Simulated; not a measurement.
# C6N2Br2, Hartree-Fock: a self-consistent calculation at fixed positions

Program: an electronic-structure code (development build), plane waves with its own PAW datasets. The cell matches entry 7155755 of the Crystallography Open Database, at 0.978 times its volume per atom.

## Input

Lengths are in Å, energies in eV and positions fractional. Keys for the starting density, mixing and convergence are left out.

```yaml
crystal:
  lattice:
    - [5.057335, 0.0, 0.0]
    - [0.0, 6.127763, 0.0]
    - [-0.615317, 0.0, 6.12682]
  atoms:
    - { symbol: C, position: [0.0347, 0.25, 0.7405] }
    - { symbol: C, position: [0.9653, 0.75, 0.2595] }
    - { symbol: C, position: [0.8902, 0.25, 0.8805] }
    - { symbol: C, position: [0.1098, 0.75, 0.1195] }
    - { symbol: C, position: [0.7189, 0.25, 0.039] }
    - { symbol: C, position: [0.2811, 0.75, 0.961] }
    - { symbol: "N", position: [0.5766, 0.25, 0.1721] }
    - { symbol: "N", position: [0.4234, 0.75, 0.8279] }
    - { symbol: Br, position: [0.24708, 0.25, 0.52785] }
    - { symbol: Br, position: [0.75292, 0.75, 0.47215] }
kpoints:
  mp_grid: { grid: [3, 2, 2], shift: [0, 0, 0] }
magnetization:
  spin_polarized: false
scf:
  occupations: { method: gaussian, width: 0.0309 }
hamiltonian:
  pseudopotentials: { kind: paw }
  xc: hf
basis:
  ecutwfc: 420
```

## Result

The hybrid ran on the mesh above. Its free energy and density were then corrected to a 4×3×3 mesh, by adding the change that a PBE run showed between the two meshes.

- Free energy: -7708.1550 eV per cell, -770.8155 eV per atom (its zero depends on the PAW datasets)
- Valence electrons: 48
- k-points at the start of the run: 8
- Spin: not polarised

Electrons near each atom are the smooth valence density's integral over a sphere (radii in Å: C 1.06, N 1.02, Br 1.40). The spheres may overlap, only waves up to 11 Å⁻¹ are summed, and the values aren't ionic charges.

| Atom | Electrons |
|---|---|
| C 1 | 4.50 |
| C 2 | 4.50 |
| C 3 | 4.82 |
| C 4 | 4.82 |
| C 5 | 5.04 |
| C 6 | 5.04 |
| N 7 | 5.33 |
| N 8 | 5.33 |
| Br 9 | 6.31 |
| Br 10 | 6.31 |

Long-wave Fourier components of the smooth valence density, as the integral over the cell of the density times exp(-iG·r), in electrons:

| h k l | d, Å | Re | Im |
|---|---|---|---|
| 0 0 1 | 6.127 | 4.54 | 0.00 |
| 1 0 0 | 5.032 | 2.46 | 0.00 |
| 0 1 1 | 4.333 | 2.88 | 0.00 |
| 0 1 -1 | 4.333 | -2.88 | 0.00 |
| 1 0 -1 | 4.094 | -6.34 | 0.00 |
| 1 1 0 | 3.889 | 3.43 | 0.00 |
| 1 -1 0 | 3.889 | -3.43 | 0.00 |
| 1 0 1 | 3.711 | 2.91 | 0.00 |
| 1 1 -1 | 3.404 | 1.52 | 0.00 |
| 1 -1 -1 | 3.404 | -1.52 | 0.00 |
| 1 1 1 | 3.174 | 27.0 | 0.00 |
| 1 -1 1 | 3.174 | -27.0 | 0.00 |
| 0 2 0 | 3.064 | -26.1 | 0.00 |
| 0 0 2 | 3.063 | 1.09 | 0.00 |

This state isn't known to be the ground state.
